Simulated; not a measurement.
# Ba2CuBrO2, PBE0: a self-consistent calculation at fixed positions

Program: an electronic-structure code (development build), plane waves with its own PAW datasets. The cell is strained, with displaced atoms. It was generated, and needn't be a real material.

## Input

Lengths are in Å, energies in eV and positions fractional. Keys for the starting density, mixing and convergence are left out.

```yaml
crystal:
  lattice:
    - [4.37252, 0.165895, 0.030085]
    - [-2.042591, 3.640929, -0.005021]
    - [-2.06946, 1.18485, 9.844916]
  atoms:
    - { symbol: Ba, position: [0.769475, 0.252753, 0.240496] }
    - { symbol: Ba, position: [0.281009, 0.761725, 0.751179] }
    - { symbol: Cu, position: [0.523889, 0.500102, 0.502178], spin: 1.0 }
    - { symbol: Br, position: [0.0177, 0.000792, 0.001288] }
    - { symbol: O, position: [0.425694, 0.567331, 0.31289] }
    - { symbol: O, position: [0.528695, 0.42991, 0.687853] }
kpoints:
  mp_grid: { grid: [3, 3, 1], shift: [0, 0, 0] }
magnetization:
  spin_polarized: true
scf:
  occupations: { method: fermi_dirac }
hamiltonian:
  pseudopotentials: { kind: paw }
  xc: pbe0
basis:
  ecutwfc: 420
```

## Result

The hybrid ran on the mesh above. Its free energy and density were then corrected to a 5×5×2 mesh, by adding the change that a PBE run showed between the two meshes.

- Free energy: -22457.9164 eV per cell, -3742.9861 eV per atom (its zero depends on the PAW datasets)
- Valence electrons: 58
- k-points at the start of the run: 5
- Spin: collinear, with every site's spin moment under 0.01 μB

Electrons near each atom are the smooth valence density's integral over a sphere (radii in Å: Ba 1.40, Cu 1.40, Br 1.40, O 0.95). The spheres may overlap, only waves up to 11 Å⁻¹ are summed, and the values aren't ionic charges.

| Atom | Electrons |
|---|---|
| Ba 1 | 7.37 |
| Ba 2 | 7.42 |
| Cu 3 | 18.96 |
| Br 4 | 6.14 |
| O 5 | 5.66 |
| O 6 | 5.71 |

Long-wave Fourier components of the smooth valence density, as its integral over the cell times exp(-iG·r), in electrons:

| h k l | d, Å | Re | Im |
|---|---|---|---|
| 0 0 1 | 9.856 | -15.9 | 0.22 |
| 0 0 2 | 4.928 | 1.47 | -1.16 |
| 1 0 0 | 3.868 | -21.9 | 0.53 |
| 1 0 -1 | 3.752 | 17.0 | 0.17 |
| 0 1 0 | 3.685 | -20.9 | -0.09 |
| 1 -1 -1 | 3.611 | -21.2 | 0.51 |
| 0 1 1 | 3.608 | 17.8 | -0.05 |
| 1 -1 0 | 3.544 | 17.5 | -0.74 |
| 1 0 1 | 3.466 | 28.2 | -3.98 |
| 0 1 -1 | 3.314 | 26.4 | -0.37 |
| 0 0 3 | 3.285 | -3.55 | 0.40 |
| 1 -1 -2 | 3.256 | 25.8 | -3.45 |
| 1 0 -2 | 3.231 | -7.59 | 2.25 |
| 0 1 2 | 3.153 | -9.10 | 0.36 |

This state isn't known to be the ground state.
